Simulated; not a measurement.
# ErS2Bi, a composed functional: a self-consistent calculation at fixed positions

Program: an electronic-structure code (development build), plane waves with its own PAW datasets. The cell is a known structure type with other elements put in, at an estimated volume. It was generated, and needn't be a real material.

## Input

Lengths are in Å, energies in eV and positions fractional. Keys for the starting density, mixing and convergence are left out.

```yaml
crystal:
  lattice:
    - [1.989442, 3.445808, 0.0]
    - [-1.989442, 3.445808, 0.0]
    - [0.0, -2.297206, 7.513773]
  atoms:
    - { symbol: Er, position: [0.0, 0.0, 0.0] }
    - { symbol: S, position: [0.27, 0.27, 0.81] }
    - { symbol: S, position: [0.73, 0.73, 0.19] }
    - { symbol: Bi, position: [0.5, 0.5, 0.5] }
kpoints:
  mp_grid: { grid: [5, 5, 3], shift: [0.5, 0.5, 0.0] }
magnetization:
  spin_polarized: false
scf:
  occupations: { method: fermi_dirac, width: 0.0854 }
  lower_state_search: "off"
hamiltonian:
  pseudopotentials: { kind: paw }
  xc:
    exchange: { pbe: { weight: 1.0, kappa: 0.458, mu: 0.1119 } }
    correlation: lyp
basis:
  ecutwfc: 420
```

## Result

- Free energy: -25873.4262 eV per cell, -6468.3565 eV per atom (its zero depends on the PAW datasets)
- Energy extrapolated to zero smearing: -25873.1873 eV per cell
- Valence electrons: 49
- k-points at the start of the run: 24
- Spin: not polarised

Electrons near each atom are the smooth valence density's integral over a sphere (radii in Å: Er 1.40, S 1.32, Bi 1.40). The spheres may overlap, only waves up to 11 Å⁻¹ are summed, and the values aren't ionic charges.

| Atom | Electrons |
|---|---|
| Er 1 | 20.08 |
| S 2 | 5.32 |
| S 3 | 5.32 |
| Bi 4 | 12.52 |

Long-wave Fourier components of the smooth valence density, as its integral over the cell times exp(-iG·r), in electrons:

| h k l | d, Å | Re | Im |
|---|---|---|---|
| 0 0 1 | 7.514 | 10.9 | 0.00 |
| 0 0 2 | 3.757 | 20.9 | 0.00 |
| 0 1 0 | 3.406 | 6.06 | 0.00 |
| 1 0 0 | 3.406 | 6.06 | 0.00 |
| 1 1 -1 | 3.406 | 6.06 | 0.00 |
| 0 1 -1 | 3.295 | 17.9 | 0.00 |
| 1 0 -1 | 3.295 | 17.9 | 0.00 |
| 1 1 0 | 3.295 | 17.9 | 0.00 |
| 1 0 1 | 2.940 | 26.4 | 0.00 |
| 0 1 1 | 2.940 | 26.4 | 0.00 |
| 1 1 -2 | 2.940 | 26.4 | 0.00 |
| 0 1 -2 | 2.738 | 3.97 | 0.00 |
| 1 0 -2 | 2.738 | 3.97 | 0.00 |
| 1 1 1 | 2.738 | 3.98 | 0.00 |

This state isn't known to be the ground state.
